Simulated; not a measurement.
# Gd6N2In2, PBE: a self-consistent calculation at fixed positions

Program: an electronic-structure code (development build), plane waves with its own PAW datasets. The cell is strained, with displaced atoms. It was generated, and needn't be a real material.

## Input

Lengths are in Å, energies in eV and positions fractional. Keys for the starting density, mixing and convergence are left out.

```yaml
crystal:
  lattice:
    - [4.823884, 0.019676, -4.726799]
    - [-0.012841, 4.843348, -0.032517]
    - [4.918784, -0.045359, 4.821699]
  atoms:
    - { symbol: Gd, position: [0.248762, 0.495248, 0.254245], spin: 7.0 }
    - { symbol: Gd, position: [0.743034, 0.497985, 0.766172], spin: 7.0 }
    - { symbol: Gd, position: [0.243221, 0.492493, 0.745432], spin: 7.0 }
    - { symbol: Gd, position: [0.763191, 0.498854, 0.258908], spin: 7.0 }
    - { symbol: Gd, position: [0.002564, 0.010879, 0.485833], spin: 7.0 }
    - { symbol: Gd, position: [0.494534, 0.991173, 0.995799], spin: 7.0 }
    - { symbol: "N", position: [0.005358, 0.498445, 0.494557] }
    - { symbol: "N", position: [0.500864, 0.502728, 0.003983] }
    - { symbol: In, position: [0.998981, 0.994735, 0.003337] }
    - { symbol: In, position: [0.510906, 0.987686, 0.507012] }
kpoints:
  mp_grid: { grid: [3, 4, 3], shift: [0.0, 0.0, 0.0] }
magnetization:
  spin_polarized: true
scf:
  occupations: { method: cold, width: 0.0263 }
hamiltonian:
  pseudopotentials: { kind: paw }
  xc: pbe
basis:
  ecutwfc: 420
```

## Result

- Free energy: -67966.1701 eV per cell, -6796.6170 eV per atom (its zero depends on the PAW datasets)
- Energy extrapolated to zero smearing: -67966.1702 eV per cell
- Valence electrons: 144
- k-points at the start of the run: 19
- Spin: collinear
- Total spin moment of the cell: about 43.1 μB

Electrons near each atom are the smooth valence density's integral over a sphere (radii in Å: Gd 1.40, N 1.02, In 1.40). The spheres may overlap, only waves up to 11 Å⁻¹ are summed, and the values aren't ionic charges. The spin moments are the program's own, from other spheres that don't overlap.

| Atom | Electrons | Spin moment, μB |
|---|---|---|
| Gd 1 | 15.87 | 6.83 |
| Gd 2 | 15.84 | 6.82 |
| Gd 3 | 15.81 | 6.88 |
| Gd 4 | 15.84 | 6.84 |
| Gd 5 | 15.84 | 6.87 |
| Gd 6 | 15.82 | 6.87 |
| N 7 | 4.91 | -0.07 |
| N 8 | 4.87 | -0.07 |
| In 9 | 11.57 | -0.07 |
| In 10 | 11.56 | -0.07 |

Long-wave Fourier components of the smooth valence density, as its integral over the cell times exp(-iG·r), in electrons:

| h k l | d, Å | Re | Im |
|---|---|---|---|
| 0 0 1 | 6.886 | -0.09 | -1.07 |
| 1 0 0 | 6.752 | 1.45 | -0.12 |
| 1 0 1 | 4.871 | -16.4 | -2.97 |
| 0 1 0 | 4.843 | -16.3 | -0.37 |
| 1 0 -1 | 4.773 | -16.2 | 4.33 |
| 0 1 -1 | 3.986 | 0.04 | 1.57 |
| 1 1 0 | 3.947 | -1.86 | -1.94 |
| 0 1 1 | 3.937 | 0.37 | 1.03 |
| 1 -1 0 | 3.924 | -0.31 | 2.33 |
| 0 0 2 | 3.443 | 1.57 | 5.23 |
| 1 -1 1 | 3.443 | 1.57 | -3.75 |
| 1 1 1 | 3.425 | 1.76 | -1.91 |
| 1 1 -1 | 3.423 | 1.80 | -0.09 |
| 1 -1 -1 | 3.377 | 1.51 | -2.44 |

This state isn't known to be the ground state.
